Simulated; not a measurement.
# Tl4Mg4N4, r2SCAN: a self-consistent calculation at fixed positions

Program: an electronic-structure code (development build), plane waves with its own PAW datasets. The cell is a known structure type with other elements put in, at an estimated volume. It was generated, and needn't be a real material.

## Input

Lengths are in Å, energies in eV and positions fractional. Keys for the starting density, mixing and convergence are left out.

```yaml
crystal:
  lattice:
    - [7.00109, 0.0, 0.0]
    - [0.0, 4.035799, 0.0]
    - [0.0, 0.0, 8.435517]
  atoms:
    - { symbol: Tl, position: [0.2516, 0.25, 0.3715] }
    - { symbol: Tl, position: [0.2484, 0.75, 0.8715] }
    - { symbol: Tl, position: [0.7516, 0.25, 0.1285] }
    - { symbol: Tl, position: [0.7484, 0.75, 0.6285] }
    - { symbol: Mg, position: [0.1349, 0.25, 0.0564] }
    - { symbol: Mg, position: [0.3651, 0.75, 0.5564] }
    - { symbol: Mg, position: [0.6349, 0.25, 0.4436] }
    - { symbol: Mg, position: [0.8651, 0.75, 0.9436] }
    - { symbol: "N", position: [0.0366, 0.25, 0.6788] }
    - { symbol: "N", position: [0.4634, 0.75, 0.1788] }
    - { symbol: "N", position: [0.5366, 0.25, 0.8212] }
    - { symbol: "N", position: [0.9634, 0.75, 0.3212] }
kpoints:
  mp_grid: { grid: [3, 5, 2], shift: [0.0, 0.5, 0.5] }
magnetization:
  spin_polarized: false
scf:
  occupations: { method: fermi_dirac, width: 0.0894 }
  lower_state_search: "off"
hamiltonian:
  pseudopotentials: { kind: paw }
  xc: r2scan
basis:
  ecutwfc: 500
```

## Result

- Free energy: -55061.4284 eV per cell, -4588.4524 eV per atom (its zero depends on the PAW datasets)
- Energy extrapolated to zero smearing: -55061.3161 eV per cell
- Valence electrons: 112
- k-points at the start of the run: 6
- Spin: not polarised

Electrons near each atom are the smooth valence density's integral over a sphere (radii in Å: Tl 1.40, Mg 1.40, N 1.02). The spheres may overlap, only waves up to 11 Å⁻¹ are summed, and the values aren't ionic charges.

| Atom | Electrons |
|---|---|
| Tl 1 | 11.34 |
| Tl 2 | 11.34 |
| Tl 3 | 11.34 |
| Tl 4 | 11.34 |
| Mg 5 | 8.94 |
| Mg 6 | 8.94 |
| Mg 7 | 8.94 |
| Mg 8 | 8.94 |
| N 9 | 4.29 |
| N 10 | 4.29 |
| N 11 | 4.29 |
| N 12 | 4.29 |

Long-wave Fourier components of the smooth valence density, as its integral over the cell times exp(-iG·r), in electrons:

| h k l | d, Å | Re | Im |
|---|---|---|---|
| 1 0 1 | 5.387 | 14.0 | 0.00 |
| 1 0 -1 | 5.387 | 14.0 | 0.00 |
| 0 0 2 | 4.218 | 12.3 | 0.00 |
| 0 1 1 | 3.641 | -20.2 | 0.00 |
| 0 1 -1 | 3.641 | 20.2 | 0.00 |
| 1 0 2 | 3.613 | 15.3 | 0.00 |
| 1 0 -2 | 3.613 | -15.3 | 0.00 |
| 2 0 0 | 3.501 | -21.8 | 0.00 |
| 2 0 1 | 3.233 | -3.68 | 0.00 |
| 2 0 -1 | 3.233 | 3.68 | 0.00 |
| 1 1 1 | 3.230 | 1.76 | 0.00 |
| 1 1 -1 | 3.230 | 1.76 | 0.00 |
| 1 -1 1 | 3.230 | -1.76 | 0.00 |
| 1 -1 -1 | 3.230 | -1.76 | 0.00 |

This state isn't known to be the ground state.
